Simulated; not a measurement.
# TiN2Be2, a composed functional: a self-consistent calculation at fixed positions

Program: an electronic-structure code (development build), plane waves with its own PAW datasets. The cell is a known structure type with other elements put in, at an estimated volume. It was generated, and needn't be a real material.

## Input

Lengths are in Å, energies in eV and positions fractional. Keys for the starting density, mixing and convergence are left out.

```yaml
crystal:
  lattice:
    - [1.474593, 2.554065, 0.0]
    - [-1.474593, 2.554065, 0.0]
    - [0.0, 0.0, 5.077473]
  atoms:
    - { symbol: Ti, position: [0.0, 0.0, 0.0], spin: 1.0 }
    - { symbol: "N", position: [0.33333, 0.33334, 0.2759] }
    - { symbol: "N", position: [0.66667, 0.66666, 0.7241] }
    - { symbol: Be, position: [0.33333, 0.33334, 0.622] }
    - { symbol: Be, position: [0.66667, 0.66666, 0.378] }
kpoints:
  mp_grid: { grid: [7, 7, 4], shift: [0, 0, 0] }
magnetization:
  spin_polarized: true
scf:
  occupations: { method: fermi_dirac }
hamiltonian:
  pseudopotentials: { kind: paw }
  xc:
    exchange: pbe
    correlation: pbe
    exx: { coeff: 0.429, omega: 0.314 }
basis:
  ecutwfc: 420
```

## Result

- Free energy: -3457.8663 eV per cell, -691.5733 eV per atom (its zero depends on the PAW datasets)
- Energy extrapolated to zero smearing: -3457.8659 eV per cell
- Valence electrons: 26
- k-points at the start of the run: 28
- Spin: collinear, with every site's spin moment under 0.01 μB

Electrons near each atom are the smooth valence density's integral over a sphere (radii in Å: Ti 1.40, N 1.02, Be 1.31). The spheres may overlap, only waves up to 11 Å⁻¹ are summed, and the values aren't ionic charges.

| Atom | Electrons |
|---|---|
| Ti 1 | 11.46 |
| N 2 | 5.20 |
| N 3 | 5.20 |
| Be 4 | 3.67 |
| Be 5 | 3.67 |

Long-wave Fourier components of the smooth valence density, as its integral over the cell times exp(-iG·r), in electrons:

| h k l | d, Å | Re | Im |
|---|---|---|---|
| 0 0 1 | 5.077 | 6.54 | 0.00 |
| 1 1 0 | 2.554 | 2.93 | 0.00 |
| 0 1 0 | 2.554 | 2.93 | 0.00 |
| 1 0 0 | 2.554 | 3.01 | 0.00 |
| 0 0 2 | 2.539 | 0.72 | 0.00 |
| 1 1 1 | 2.282 | 10.4 | 0.00 |
| 1 1 -1 | 2.282 | 2.05 | 0.00 |
| 0 1 1 | 2.282 | 2.05 | 0.00 |
| 0 1 -1 | 2.282 | 10.4 | 0.00 |
| 1 0 1 | 2.282 | 2.16 | 0.00 |
| 1 0 -1 | 2.282 | 10.5 | 0.00 |
| 0 1 2 | 1.801 | 6.69 | 0.00 |
| 0 1 -2 | 1.801 | 4.79 | 0.00 |
| 1 0 2 | 1.801 | 6.85 | 0.00 |

This state isn't known to be the ground state.
